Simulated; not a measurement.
# Al2ZnSe4, PBE: a self-consistent calculation at fixed positions

Program: an electronic-structure code (development build), plane waves with its own PAW datasets. The cell is a known structure type with other elements put in, at an estimated volume. It was generated, and needn't be a real material.

## Input

Lengths are in Å, energies in eV and positions fractional. Keys for the starting density, mixing and convergence are left out.

```yaml
crystal:
  lattice:
    - [0.0, 5.553834, 0.0]
    - [5.553834, 0.0, 0.0]
    - [2.776917, 2.776917, -5.19154]
  atoms:
    - { symbol: Al, position: [0.5, 0.5, 0.0] }
    - { symbol: Zn, position: [0.0, 0.0, 0.0] }
    - { symbol: Al, position: [0.75, 0.25, 0.5] }
    - { symbol: Se, position: [0.397, 0.417, 0.726] }
    - { symbol: Se, position: [0.583, 0.123, 0.274] }
    - { symbol: Se, position: [0.877, 0.857, 0.726] }
    - { symbol: Se, position: [0.143, 0.603, 0.274] }
kpoints:
  mp_grid: { grid: [4, 4, 4], shift: [0.0, 0.0, 0.5] }
magnetization:
  spin_polarized: false
scf:
  occupations: { method: fermi_dirac, width: 0.0961 }
  lower_state_search: "off"
hamiltonian:
  pseudopotentials: { kind: paw }
  xc: pbe
basis:
  ecutwfc: 420
```

## Result

- Free energy: -26275.6891 eV per cell, -3753.6699 eV per atom (its zero depends on the PAW datasets)
- Energy extrapolated to zero smearing: -26275.6891 eV per cell
- Valence electrons: 82
- k-points at the start of the run: 12
- Spin: not polarised

Electrons near each atom are the smooth valence density's integral over a sphere (radii in Å: Al 1.40, Zn 1.40, Se 1.40). The spheres may overlap, only waves up to 11 Å⁻¹ are summed, and the values aren't ionic charges.

| Atom | Electrons |
|---|---|
| Al 1 | 2.59 |
| Zn 2 | 11.14 |
| Al 3 | 2.43 |
| Se 4 | 15.21 |
| Se 5 | 15.21 |
| Se 6 | 15.21 |
| Se 7 | 15.21 |

Long-wave Fourier components of the smooth valence density, as its integral over the cell times exp(-iG·r), in electrons:

| h k l | d, Å | Re | Im |
|---|---|---|---|
| 0 0 1 | 5.191 | 2.04 | 0.00 |
| 0 1 0 | 4.897 | 4.20 | 1.08 |
| 0 1 1 | 4.897 | 4.20 | -1.08 |
| 1 0 0 | 4.897 | 4.20 | -1.08 |
| 1 0 1 | 4.897 | 4.20 | 1.08 |
| 1 1 1 | 3.927 | 10.0 | 0.00 |
| 1 -1 0 | 3.927 | 10.0 | 0.00 |
| 1 1 0 | 3.132 | 9.66 | 43.6 |
| 1 1 2 | 3.132 | 9.66 | -43.6 |
| 1 -1 1 | 3.132 | 9.66 | 43.6 |
| 1 -1 -1 | 3.132 | 9.66 | -43.6 |
| 0 1 2 | 2.937 | 12.5 | -1.73 |
| 0 1 -1 | 2.937 | 12.5 | 1.73 |
| 1 0 2 | 2.937 | 12.5 | 1.73 |

This state isn't known to be the ground state.
